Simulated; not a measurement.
# K2NaF6Mo, RPBE with spin-orbit coupling: a self-consistent calculation at fixed positions

Program: an electronic-structure code (development build), plane waves with its own PAW datasets. The cell is a known structure type with other elements put in, then strained and with its atoms displaced. It was generated, and needn't be a real material.

## Input

Lengths are in Å, energies in eV and positions fractional. Keys for the starting density, mixing and convergence are left out.

```yaml
crystal:
  lattice:
    - [-0.047833, 4.186039, 4.19909]
    - [4.322065, -0.049706, 4.200963]
    - [4.277567, 4.143414, -0.005208]
  atoms:
    - { symbol: K, position: [0.258738, 0.250864, 0.238057] }
    - { symbol: K, position: [0.759229, 0.756748, 0.749385] }
    - { symbol: Na, position: [0.476661, 0.560571, 0.491391] }
    - { symbol: F, position: [0.717132, 0.249474, 0.257616] }
    - { symbol: F, position: [0.22677, 0.723265, 0.280723] }
    - { symbol: F, position: [0.24111, 0.74988, 0.775526] }
    - { symbol: F, position: [0.783483, 0.221415, 0.790472] }
    - { symbol: F, position: [0.250745, 0.195109, 0.771895] }
    - { symbol: F, position: [0.714862, 0.80911, 0.255461] }
    - { symbol: Mo, position: [0.001868, 0.027427, 0.002384] }
kpoints:
  mp_grid: { grid: [4, 4, 4], shift: [0.5, 0.0, 0.5] }
magnetization:
  noncollinear: true
  spin_orbit: true
scf:
  occupations: { method: fermi_dirac }
hamiltonian:
  pseudopotentials: { kind: paw_fr }
  xc: rpbe
basis:
  ecutwfc: 420
```

## Result

- Free energy: -14406.5158 eV per cell, -1440.6516 eV per atom (its zero depends on the PAW datasets)
- Energy extrapolated to zero smearing: -14406.3506 eV per cell
- Valence electrons: 83
- k-points at the start of the run: 32
- Spin: spinor wavefunctions, with every site's spin moment under 0.01 μB

Electrons near each atom are the smooth valence density's integral over a sphere (radii in Å: K 1.40, Na 1.40, F 0.96, Mo 1.40). The spheres may overlap, only waves up to 11 Å⁻¹ are summed, and the values aren't ionic charges.

| Atom | Electrons |
|---|---|
| K 1 | 7.83 |
| K 2 | 7.82 |
| Na 3 | 8.79 |
| F 4 | 6.72 |
| F 5 | 6.74 |
| F 6 | 6.73 |
| F 7 | 6.83 |
| F 8 | 6.85 |
| F 9 | 6.75 |
| Mo 10 | 13.55 |

Long-wave Fourier components of the smooth valence density, as the integral over the cell of the density times exp(-iG·r), in electrons:

| h k l | d, Å | Re | Im |
|---|---|---|---|
| 0 1 0 | 4.929 | 8.30 | 1.16 |
| 1 0 0 | 4.926 | 2.99 | -1.62 |
| 0 0 1 | 4.862 | 5.23 | -0.98 |
| 1 1 1 | 4.854 | 8.93 | -0.83 |
| 0 1 1 | 4.323 | 16.0 | -5.07 |
| 1 1 0 | 4.203 | 16.9 | -0.24 |
| 1 0 1 | 4.189 | 17.5 | 5.16 |
| 1 -1 0 | 3.041 | 11.9 | 6.36 |
| 1 0 -1 | 3.015 | 13.7 | -2.97 |
| 1 2 1 | 3.012 | 13.2 | -6.30 |
| 1 1 2 | 2.976 | 13.8 | 0.74 |
| 0 1 -1 | 2.969 | 14.4 | -8.48 |
| 2 1 1 | 2.964 | 13.7 | -1.23 |
| 1 -1 -1 | 2.608 | -0.89 | -2.48 |

A later search on this cell and these settings reached a state 110 meV per atom lower, so the state above isn't the ground state.
